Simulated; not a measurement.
# F6CoHf, r2SCAN: a self-consistent calculation at fixed positions

Program: an electronic-structure code (development build), plane waves with its own PAW datasets. The cell is a known structure type with other elements put in, at an estimated volume. It was generated, and needn't be a real material.

## Input

Lengths are in Å, energies in eV and positions fractional. Keys for the starting density, mixing and convergence are left out.

```yaml
crystal:
  lattice:
    - [0.0, 3.9416657, 3.9416657]
    - [3.9416657, 0.0, 3.9416657]
    - [3.9416657, 3.9416657, 0.0]
  atoms:
    - { symbol: F, position: [0.24491, 0.24491, 0.75509] }
    - { symbol: F, position: [0.75509, 0.75509, 0.24491] }
    - { symbol: F, position: [0.75509, 0.24491, 0.24491] }
    - { symbol: F, position: [0.24491, 0.75509, 0.75509] }
    - { symbol: F, position: [0.24491, 0.75509, 0.24491] }
    - { symbol: F, position: [0.75509, 0.24491, 0.75509] }
    - { symbol: Co, position: [0.5, 0.5, 0.5] }
    - { symbol: Hf, position: [0.0, 0.0, 0.0] }
kpoints:
  mp_grid: { grid: [4, 4, 4], shift: [0.0, 0.0, 0.0] }
magnetization:
  spin_polarized: true
scf:
  occupations: { method: gaussian, width: 0.1107 }
hamiltonian:
  pseudopotentials: { kind: paw }
  xc: r2scan
basis:
  ecutwfc: 500
```

## Result

- Free energy: -25732.3193 eV per cell, -3216.5399 eV per atom (its zero depends on the PAW datasets)
- Energy extrapolated to zero smearing: -25732.3193 eV per cell
- Valence electrons: 85
- k-points at the start of the run: 36 (the crystal's symmetry wasn't imposed)
- Spin: collinear
- Total spin moment of the cell: about 3.0 μB

Electrons near each atom are the smooth valence density's integral over a sphere (radii in Å: F 0.96, Co 1.39, Hf 1.40). The spheres may overlap, only waves up to 11 Å⁻¹ are summed, and the values aren't ionic charges. The spin moments are the program's own, from other spheres that don't overlap.

| Atom | Electrons | Spin moment, μB |
|---|---|---|
| F 1 | 6.83 | 0.03 |
| F 2 | 6.83 | 0.03 |
| F 3 | 6.83 | 0.03 |
| F 4 | 6.83 | 0.03 |
| F 5 | 6.83 | 0.03 |
| F 6 | 6.83 | 0.03 |
| Co 7 | 16.47 | 2.63 |
| Hf 8 | 25.02 | 0.01 |

Long-wave Fourier components of the smooth valence density, as its integral over the cell times exp(-iG·r), in electrons:

| h k l | d, Å | Re | Im |
|---|---|---|---|
| 1 1 1 | 4.551 | 7.88 | 0.00 |
| 0 1 0 | 4.551 | 7.86 | 0.00 |
| 1 0 0 | 4.551 | 7.88 | 0.00 |
| 0 0 1 | 4.551 | 7.88 | 0.00 |
| 0 1 1 | 3.942 | 46.0 | 0.00 |
| 1 0 1 | 3.942 | 46.0 | 0.00 |
| 1 1 0 | 3.942 | 46.0 | 0.00 |
| 1 1 2 | 2.787 | 17.9 | 0.00 |
| 1 2 1 | 2.787 | 17.9 | 0.00 |
| 1 -1 0 | 2.787 | 17.9 | 0.00 |
| 2 1 1 | 2.787 | 17.9 | 0.00 |
| 0 1 -1 | 2.787 | 17.9 | 0.00 |
| 1 0 -1 | 2.787 | 17.9 | 0.00 |
| 0 1 2 | 2.377 | 3.41 | 0.00 |

This state isn't known to be the ground state.
